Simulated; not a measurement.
# RbZn4As3, a composed functional: a self-consistent calculation at fixed positions

Program: an electronic-structure code (development build), plane waves with its own PAW datasets. The cell is a known structure type with other elements put in, then strained and with its atoms displaced. It was generated, and needn't be a real material.

## Input

Lengths are in Å, energies in eV and positions fractional. Keys for the starting density, mixing and convergence are left out.

```yaml
crystal:
  lattice:
    - [4.161391, -0.016945, -0.006335]
    - [-0.016945, 4.14999, 0.030936]
    - [-0.015715, 0.076736, 10.414328]
  atoms:
    - { symbol: Rb, position: [0.973375, 0.05225, 0.493035] }
    - { symbol: Zn, position: [0.978892, 0.539086, 0.15549] }
    - { symbol: Zn, position: [0.493451, 0.970031, 0.156084] }
    - { symbol: Zn, position: [0.011448, 0.47674, 0.845143] }
    - { symbol: Zn, position: [0.485656, 0.987199, 0.839704] }
    - { symbol: As, position: [0.514819, 0.477051, 0.262067] }
    - { symbol: As, position: [0.525311, 0.439394, 0.720017] }
    - { symbol: As, position: [0.976584, 0.971198, 0.988376] }
kpoints:
  mp_grid: { grid: [4, 4, 2], shift: [0.5, 0.5, 0.5] }
magnetization:
  spin_polarized: false
scf:
  occupations: { method: cold, width: 0.1675 }
  lower_state_search: "off"
hamiltonian:
  pseudopotentials: { kind: paw }
  xc: { exchange: r2scan, correlation: pbe }
basis:
  ecutwfc: 500
```

## Result

- Free energy: -31172.7996 eV per cell, -3896.5999 eV per atom (its zero depends on the PAW datasets)
- Energy extrapolated to zero smearing: -31172.7996 eV per cell
- Valence electrons: 102
- k-points at the start of the run: 16
- Spin: not polarised

Electrons near each atom are the smooth valence density's integral over a sphere (radii in Å: Rb 1.40, Zn 1.40, As 1.40). The spheres may overlap, only waves up to 11 Å⁻¹ are summed, and the values aren't ionic charges.

| Atom | Electrons |
|---|---|
| Rb 1 | 7.46 |
| Zn 2 | 11.45 |
| Zn 3 | 11.41 |
| Zn 4 | 11.36 |
| Zn 5 | 11.43 |
| As 6 | 14.44 |
| As 7 | 14.34 |
| As 8 | 14.38 |

Long-wave Fourier components of the smooth valence density, as its integral over the cell times exp(-iG·r), in electrons:

| h k l | d, Å | Re | Im |
|---|---|---|---|
| 0 0 1 | 10.413 | 27.9 | 0.67 |
| 0 0 2 | 5.207 | -21.7 | -0.56 |
| 1 0 0 | 4.161 | -6.59 | 5.09 |
| 0 1 0 | 4.149 | -5.83 | -2.39 |
| 0 1 1 | 3.874 | 15.4 | 8.33 |
| 1 0 -1 | 3.868 | 8.36 | -0.77 |
| 1 0 1 | 3.860 | 10.7 | 0.81 |
| 0 1 -1 | 3.835 | 2.83 | 5.09 |
| 0 0 3 | 3.471 | -21.1 | 2.57 |
| 0 1 2 | 3.269 | 36.4 | 8.06 |
| 1 0 -2 | 3.255 | 33.6 | -4.47 |
| 1 0 2 | 3.246 | 38.0 | 4.50 |
| 0 1 -2 | 3.222 | 30.7 | 0.70 |
| 1 -1 0 | 2.950 | -0.53 | -6.09 |

This state isn't known to be the ground state.
